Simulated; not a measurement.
# F, PBE: a self-consistent calculation at fixed positions

Program: an electronic-structure code (development build), plane waves with its own PAW datasets. The system is an isolated atom, molecule or cluster in a periodic box.

## Input

Lengths are in Å, energies in eV and positions fractional. Keys for the starting density, mixing and convergence are left out.

```yaml
crystal:
  lattice:
    - [10.132003, 0.0, 0.0]
    - [0.0, 9.190671, 0.0]
    - [0.0, 0.0, 9.856381]
  atoms:
    - { symbol: F, position: [0.029971, 0.683548, 0.113799] }
kpoints:
  mp_grid: { grid: [1, 1, 1], shift: [0.0, 0.0, 0.0] }
magnetization:
  spin_polarized: false
scf:
  occupations: { method: fermi_dirac }
  lower_state_search: "off"
hamiltonian:
  pseudopotentials: { kind: paw }
  xc: pbe
basis:
  ecutwfc: 420
```

## Result

- Free energy: -804.0302 eV per cell, -804.0302 eV per atom (its zero depends on the PAW datasets)
- Energy extrapolated to zero smearing: -803.8950 eV per cell
- Valence electrons: 7
- k-points at the start of the run: 1
- Spin: not polarised

Electrons near each atom are the smooth valence density's integral over a sphere (radii in Å: F 0.96). The spheres may overlap, only waves up to 11 Å⁻¹ are summed, and the values aren't ionic charges.

| Atom | Electrons |
|---|---|
| F 1 | 6.24 |

Long-wave Fourier components of the smooth valence density, as its integral over the cell times exp(-iG·r), in electrons:

| h k l | d, Å | Re | Im |
|---|---|---|---|
| 1 0 0 | 10.132 | 6.69 | -1.28 |
| 0 0 1 | 9.856 | 5.14 | -4.46 |
| 0 1 0 | 9.191 | -2.75 | 6.19 |
| 1 0 1 | 7.065 | 4.10 | -5.20 |
| 1 0 -1 | 7.065 | 5.72 | 3.33 |
| 1 1 0 | 6.807 | -1.50 | 6.42 |
| 1 -1 0 | 6.807 | -3.76 | -5.42 |
| 0 1 1 | 6.722 | 1.93 | 6.30 |
| 0 1 -1 | 6.722 | -5.96 | 2.79 |
| 1 1 1 | 5.601 | 2.99 | 5.67 |
| 1 1 -1 | 5.601 | -5.19 | 3.76 |
| 1 -1 1 | 5.601 | -6.22 | -1.59 |
| 1 -1 -1 | 5.601 | 0.70 | -6.38 |
| 2 0 0 | 5.066 | 5.85 | -2.31 |

This state isn't known to be the ground state.
